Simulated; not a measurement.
# I2Cd4As6, a composed functional: a self-consistent calculation at fixed positions

Program: an electronic-structure code (development build), plane waves with its own PAW datasets. The cell is disordered. It was generated, and needn't be a real material.

## Input

Lengths are in Å, energies in eV and positions fractional. Keys for the starting density, mixing and convergence are left out.

```yaml
crystal:
  lattice:
    - [5.94615, -1.606484, 0.07746]
    - [0.183551, 6.937452, -1.000346]
    - [-0.502218, 1.844171, 7.614263]
  atoms:
    - { symbol: I, position: [0.99506, 0.365395, 0.121949] }
    - { symbol: I, position: [0.989479, 0.528355, 0.62534] }
    - { symbol: Cd, position: [0.791513, 0.080618, 0.540494] }
    - { symbol: Cd, position: [0.507664, 0.087081, 0.171614] }
    - { symbol: Cd, position: [0.51981, 0.665854, 0.701472] }
    - { symbol: Cd, position: [0.329832, 0.263086, 0.480113] }
    - { symbol: As, position: [0.575016, 0.529368, 0.081828] }
    - { symbol: As, position: [0.319826, 0.676175, 0.326714] }
    - { symbol: As, position: [0.882911, 0.828566, 0.27175] }
    - { symbol: As, position: [0.225481, 0.757525, 0.958269] }
    - { symbol: As, position: [0.622876, 0.267704, 0.819494] }
    - { symbol: As, position: [0.128305, 0.137236, 0.85769] }
kpoints:
  mp_grid: { grid: [3, 3, 3], shift: [0.0, 0.0, 0.5] }
magnetization:
  spin_polarized: false
scf:
  occupations: { method: fermi_dirac, width: 0.0979 }
  lower_state_search: "off"
hamiltonian:
  pseudopotentials: { kind: paw }
  xc: { exchange: { slater: 0.64, rpw86: 0.36 }, correlation: lda }
basis:
  ecutwfc: 420
```

## Result

- Free energy: -76685.7067 eV per cell, -6390.4756 eV per atom (its zero depends on the PAW datasets)
- Energy extrapolated to zero smearing: -76685.5912 eV per cell
- Valence electrons: 204
- k-points at the start of the run: 14
- Spin: not polarised

Electrons near each atom are the smooth valence density's integral over a sphere (radii in Å: I 1.40, Cd 1.40, As 1.40). The spheres may overlap, only waves up to 11 Å⁻¹ are summed, and the values aren't ionic charges.

| Atom | Electrons |
|---|---|
| I 1 | 15.05 |
| I 2 | 15.07 |
| Cd 3 | 18.62 |
| Cd 4 | 18.64 |
| Cd 5 | 18.63 |
| Cd 6 | 18.62 |
| As 7 | 13.70 |
| As 8 | 13.71 |
| As 9 | 13.62 |
| As 10 | 13.69 |
| As 11 | 13.74 |
| As 12 | 13.68 |

Long-wave Fourier components of the smooth valence density, as its integral over the cell times exp(-iG·r), in electrons:

| h k l | d, Å | Re | Im |
|---|---|---|---|
| 0 0 1 | 7.784 | -1.22 | -1.94 |
| 0 1 0 | 6.800 | -8.98 | -12.9 |
| 1 0 0 | 5.963 | -16.2 | -4.43 |
| 0 1 1 | 5.305 | 2.83 | -6.78 |
| 1 -1 0 | 5.092 | -7.24 | 11.9 |
| 1 0 -1 | 4.959 | 0.19 | -7.92 |
| 0 1 -1 | 4.955 | -11.7 | 13.0 |
| 1 -1 -1 | 4.540 | -9.54 | -26.0 |
| 1 0 1 | 4.536 | -7.86 | -5.12 |
| 1 1 0 | 4.051 | 8.42 | 7.83 |
| 1 -1 1 | 4.028 | -16.5 | -14.0 |
| 0 0 2 | 3.892 | -4.00 | -21.3 |
| 1 1 -1 | 3.626 | -7.23 | -44.2 |
| 1 1 1 | 3.562 | 35.1 | -12.1 |

This state isn't known to be the ground state.
